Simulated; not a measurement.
# EuS2K, PBE +U: a self-consistent calculation at fixed positions

Program: an electronic-structure code (development build), plane waves with its own PAW datasets. The cell is a known structure type with other elements put in, then strained and with its atoms displaced. It was generated, and needn't be a real material.

## Input

Lengths are in Å, energies in eV and positions fractional. Keys for the starting density, mixing and convergence are left out.

```yaml
crystal:
  lattice:
    - [4.150146, 0.021625, -0.004692]
    - [-2.056345, 3.656094, 0.044523]
    - [-2.077314, 1.299551, 7.208163]
  atoms:
    - { symbol: Eu, position: [0.530654, 0.509622, 0.49732] }
    - { symbol: S, position: [0.226623, 0.753894, 0.708648] }
    - { symbol: S, position: [0.75712, 0.204393, 0.292131] }
    - { symbol: K, position: [0.067969, 0.034237, 0.988208] }
kpoints:
  mp_grid: { grid: [5, 5, 3], shift: [0.0, 0.0, 0.0] }
magnetization:
  spin_polarized: true
scf:
  occupations: { method: cold, width: 0.152 }
hamiltonian:
  pseudopotentials: { kind: paw }
  xc: pbe
  hubbard:
    projectors: all-electron-ortho-atomic
    sites: [{ species: Eu, l: f, u_eff: 4.71 }]
basis:
  ecutwfc: 420
```

## Result

- Free energy: -12113.9887 eV per cell, -3028.4972 eV per atom (its zero depends on the PAW datasets)
- Energy extrapolated to zero smearing: -12113.9893 eV per cell
- Valence electrons: 38
- k-points at the start of the run: 38
- Spin: collinear
- Total spin moment of the cell: about 6.0 μB

Electrons near each atom are the smooth valence density's integral over a sphere (radii in Å: Eu 1.40, S 1.32, K 1.40). The spheres may overlap, only waves up to 11 Å⁻¹ are summed, and the values aren't ionic charges. The spin moments are the program's own, from other spheres that don't overlap.

| Atom | Electrons | Spin moment, μB |
|---|---|---|
| Eu 1 | 14.65 | 6.23 |
| S 2 | 5.35 | -0.15 |
| S 3 | 5.34 | -0.15 |
| K 4 | 7.86 | -0.01 |

Eigenvalues of the Hubbard occupation matrices (spin up; spin down):

- Eu 1 4f: 0.32 1.00 1.00 1.00 1.00 1.00 1.00; 0.00 0.00 0.00 0.00 0.01 0.01 0.01

Long-wave Fourier components of the smooth valence density, as its integral over the cell times exp(-iG·r), in electrons:

| h k l | d, Å | Re | Im |
|---|---|---|---|
| 0 0 1 | 7.190 | -9.87 | 0.34 |
| 0 1 0 | 3.600 | -4.18 | -0.43 |
| 0 0 2 | 3.595 | 10.7 | 1.26 |
| 1 0 0 | 3.583 | -4.79 | -0.27 |
| 1 -1 -1 | 3.555 | -5.16 | -0.02 |
| 0 1 1 | 3.496 | 9.77 | -2.16 |
| 1 0 -1 | 3.429 | 8.88 | -5.31 |
| 1 -1 0 | 3.397 | 9.69 | -2.08 |
| 1 0 1 | 3.023 | 19.4 | -3.19 |
| 1 -1 -2 | 3.011 | 19.5 | -3.76 |
| 0 1 -1 | 2.999 | 19.3 | -1.50 |
| 0 1 2 | 2.827 | -2.59 | 0.15 |
| 1 0 -2 | 2.764 | -2.84 | -0.41 |
| 1 -1 1 | 2.744 | -1.96 | 0.20 |

This state isn't known to be the ground state.
